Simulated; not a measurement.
# Rh3Pb3, r2SCAN0: a self-consistent calculation at fixed positions

Program: an electronic-structure code (development build), plane waves with its own PAW datasets. The cell is strained, with displaced atoms. It was generated, and needn't be a real material.

## Input

Lengths are in Å, energies in eV and positions fractional. Keys for the starting density, mixing and convergence are left out.

```yaml
crystal:
  lattice:
    - [2.804496, 4.839944, -0.051027]
    - [-2.874157, 4.880163, -0.081671]
    - [0.023897, -0.059747, 4.500467]
  atoms:
    - { symbol: Rh, position: [0.497446, 0.554759, 0.059472] }
    - { symbol: Rh, position: [0.45945, 0.021812, 0.993496] }
    - { symbol: Rh, position: [0.986335, 0.522228, 0.053863] }
    - { symbol: Pb, position: [0.307288, 0.336721, 0.464958] }
    - { symbol: Pb, position: [0.664813, 0.653893, 0.533296] }
    - { symbol: Pb, position: [0.968308, 0.985535, 0.979911] }
kpoints:
  mp_grid: { grid: [2, 2, 3], shift: [0, 0, 0] }
magnetization:
  spin_polarized: false
scf:
  occupations: { method: fermi_dirac }
hamiltonian:
  pseudopotentials: { kind: paw }
  xc: r2scan0
basis:
  ecutwfc: 500
```

## Result

The hybrid ran on the mesh above. Its free energy and density were then corrected to a 4×4×4 mesh, by adding the change that an r2SCAN run showed between the two meshes.

- Free energy: -54996.1322 eV per cell, -9166.0220 eV per atom (its zero depends on the PAW datasets)
- Valence electrons: 93
- k-points at the start of the run: 8
- Spin: not polarised

Electrons near each atom are the smooth valence density's integral over a sphere (radii in Å: Rh 1.40, Pb 1.40). The spheres may overlap, only waves up to 11 Å⁻¹ are summed, and the values aren't ionic charges.

| Atom | Electrons |
|---|---|
| Rh 1 | 16.53 |
| Rh 2 | 16.45 |
| Rh 3 | 16.58 |
| Pb 4 | 12.25 |
| Pb 5 | 12.25 |
| Pb 6 | 12.06 |

Long-wave Fourier components of the smooth valence density, as its integral over the cell times exp(-iG·r), in electrons:

| h k l | d, Å | Re | Im |
|---|---|---|---|
| 0 1 0 | 4.933 | -14.4 | 5.47 |
| 1 0 0 | 4.873 | -12.6 | -1.31 |
| 1 1 0 | 4.858 | -15.7 | -3.73 |
| 0 0 1 | 4.499 | 29.8 | -7.90 |
| 0 1 -1 | 3.362 | 8.46 | -4.86 |
| 1 1 -1 | 3.346 | 2.44 | -1.70 |
| 1 0 -1 | 3.313 | 6.80 | -0.64 |
| 1 0 1 | 3.298 | 0.89 | 0.77 |
| 0 1 1 | 3.287 | 6.39 | 13.9 |
| 1 1 1 | 3.258 | 5.37 | -0.19 |
| 1 -1 0 | 2.839 | 11.0 | -1.07 |
| 1 2 0 | 2.830 | 12.2 | 9.27 |
| 2 1 0 | 2.796 | 9.19 | 12.5 |
| 0 2 0 | 2.466 | 24.8 | -9.76 |

This state isn't known to be the ground state.
